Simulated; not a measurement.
# BAu, r2SCAN0: a self-consistent calculation at fixed positions

Program: an electronic-structure code (development build), plane waves with its own PAW datasets. The cell is a known structure type with other elements put in, then strained and with its atoms displaced. It was generated, and needn't be a real material.

## Input

Lengths are in Å, energies in eV and positions fractional. Keys for the starting density, mixing and convergence are left out.

```yaml
crystal:
  lattice:
    - [2.854684, -0.087081, -0.044975]
    - [-0.087081, 2.866535, -0.04007]
    - [-0.044975, -0.04007, 2.879621]
  atoms:
    - { symbol: B, position: [0.996457, 0.906328, 0.989205] }
    - { symbol: Au, position: [0.504713, 0.554908, 0.50717] }
kpoints:
  mp_grid: { grid: [5, 4, 4], shift: [0, 0, 0] }
magnetization:
  spin_polarized: false
scf:
  occupations: { method: fermi_dirac }
hamiltonian:
  pseudopotentials: { kind: paw }
  xc: r2scan0
basis:
  ecutwfc: 500
```

## Result

The hybrid ran on the mesh above. Its free energy and density were then corrected to a 6×6×6 mesh, by adding the change that an r2SCAN run showed between the two meshes.

- Free energy: -13313.9678 eV per cell, -6656.9839 eV per atom (its zero depends on the PAW datasets)
- Valence electrons: 22
- k-points at the start of the run: 42
- Spin: not polarised

Electrons near each atom are the smooth valence density's integral over a sphere (radii in Å: B 1.15, Au 1.40). The spheres may overlap, only waves up to 11 Å⁻¹ are summed, and the values aren't ionic charges.

| Atom | Electrons |
|---|---|
| B 1 | 2.66 |
| Au 2 | 18.25 |

Long-wave Fourier components of the smooth valence density, as its integral over the cell times exp(-iG·r), in electrons:

| h k l | d, Å | Re | Im |
|---|---|---|---|
| 0 0 1 | 2.878 | -10.1 | 0.60 |
| 0 1 0 | 2.862 | -9.54 | 4.49 |
| 1 0 0 | 2.850 | -9.99 | 0.38 |
| 1 -1 0 | 2.084 | 7.56 | 2.10 |
| 0 1 -1 | 2.060 | 7.45 | -1.97 |
| 1 0 -1 | 2.059 | 7.84 | 0.10 |
| 0 1 1 | 2.000 | 6.78 | -2.48 |
| 1 0 1 | 1.992 | 7.34 | -0.50 |
| 1 1 0 | 1.960 | 6.56 | -2.32 |
| 1 -1 -1 | 1.690 | -4.63 | -1.87 |
| 1 -1 1 | 1.686 | -4.73 | -1.41 |
| 1 1 -1 | 1.653 | -4.48 | 1.63 |
| 1 1 1 | 1.589 | -4.03 | 1.80 |
| 0 0 2 | 1.439 | 3.33 | -0.29 |

This state isn't known to be the ground state.
